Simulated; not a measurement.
# Li4Y4O8, r2SCAN: a self-consistent calculation at fixed positions

Program: an electronic-structure code (development build), plane waves with its own PAW datasets. The cell is strained, with displaced atoms. It was generated, and needn't be a real material.

## Input

Lengths are in Å, energies in eV and positions fractional. Keys for the starting density, mixing and convergence are left out.

```yaml
crystal:
  lattice:
    - [6.150704, 0.03657, -0.09187]
    - [0.036959, 6.677452, -0.080173]
    - [-3.08839, -0.088417, 5.376009]
  atoms:
    - { symbol: Li, position: [0.204685, 0.610342, 0.018914] }
    - { symbol: Li, position: [0.740406, 0.125479, 0.507766] }
    - { symbol: Li, position: [0.774956, 0.327174, 0.000773] }
    - { symbol: Li, position: [0.243051, 0.868506, 0.524445] }
    - { symbol: "Y", position: [0.229491, 0.104427, 0.998696] }
    - { symbol: "Y", position: [0.747342, 0.622187, 0.507178] }
    - { symbol: "Y", position: [0.782034, 0.853734, 0.006545] }
    - { symbol: "Y", position: [0.299731, 0.377166, 0.540142] }
    - { symbol: O, position: [0.028307, 0.131847, 0.227609] }
    - { symbol: O, position: [0.015673, 0.6515, 0.34627] }
    - { symbol: O, position: [0.01938, 0.852398, 0.780448] }
    - { symbol: O, position: [0.982932, 0.356321, 0.700156] }
    - { symbol: O, position: [0.425274, 0.101219, 0.726408] }
    - { symbol: O, position: [0.526193, 0.611256, 0.750366] }
    - { symbol: O, position: [0.56907, 0.929943, 0.255191] }
    - { symbol: O, position: [0.471416, 0.422531, 0.260235] }
kpoints:
  mp_grid: { grid: [4, 3, 4], shift: [0.0, 0.0, 0.0] }
magnetization:
  spin_polarized: false
scf:
  occupations: { method: fermi_dirac }
  lower_state_search: "off"
hamiltonian:
  pseudopotentials: { kind: paw }
  xc: r2scan
basis:
  ecutwfc: 500
```

## Result

- Free energy: -20834.0303 eV per cell, -1302.1269 eV per atom (its zero depends on the PAW datasets)
- Energy extrapolated to zero smearing: -20834.0303 eV per cell
- Valence electrons: 104
- k-points at the start of the run: 26
- Spin: not polarised

Electrons near each atom are the smooth valence density's integral over a sphere (radii in Å: Li 1.40, Y 1.40, O 0.95). The spheres may overlap, only waves up to 11 Å⁻¹ are summed, and the values aren't ionic charges.

| Atom | Electrons |
|---|---|
| Li 1 | 2.88 |
| Li 2 | 3.16 |
| Li 3 | 2.76 |
| Li 4 | 3.27 |
| Y 5 | 9.01 |
| Y 6 | 9.10 |
| Y 7 | 8.87 |
| Y 8 | 9.11 |
| O 9 | 5.69 |
| O 10 | 5.69 |
| O 11 | 5.73 |
| O 12 | 5.67 |
| O 13 | 5.69 |
| O 14 | 5.75 |
| O 15 | 5.68 |
| O 16 | 5.71 |

Long-wave Fourier components of the smooth valence density, as the integral over the cell of the density times exp(-iG·r), in electrons:

| h k l | d, Å | Re | Im |
|---|---|---|---|
| 0 1 0 | 6.676 | 0.88 | 1.62 |
| 1 0 -1 | 5.367 | 0.81 | -0.61 |
| 0 0 1 | 5.328 | -4.35 | 2.85 |
| 1 0 0 | 5.287 | 2.15 | -1.61 |
| 1 1 -1 | 4.229 | -2.33 | -1.91 |
| 0 1 -1 | 4.216 | 17.6 | 2.35 |
| 1 -1 0 | 4.150 | 19.1 | -4.35 |
| 1 1 0 | 4.139 | -12.3 | 0.79 |
| 1 -1 -1 | 4.138 | -1.20 | 2.17 |
| 0 1 1 | 4.114 | 17.7 | -1.96 |
| 0 2 0 | 3.338 | 3.13 | -2.15 |
| 1 0 -2 | 3.099 | 6.56 | -0.90 |
| 2 0 -1 | 3.075 | 3.71 | -2.08 |
| 1 0 1 | 3.053 | 5.45 | -0.10 |

This state isn't known to be the ground state.
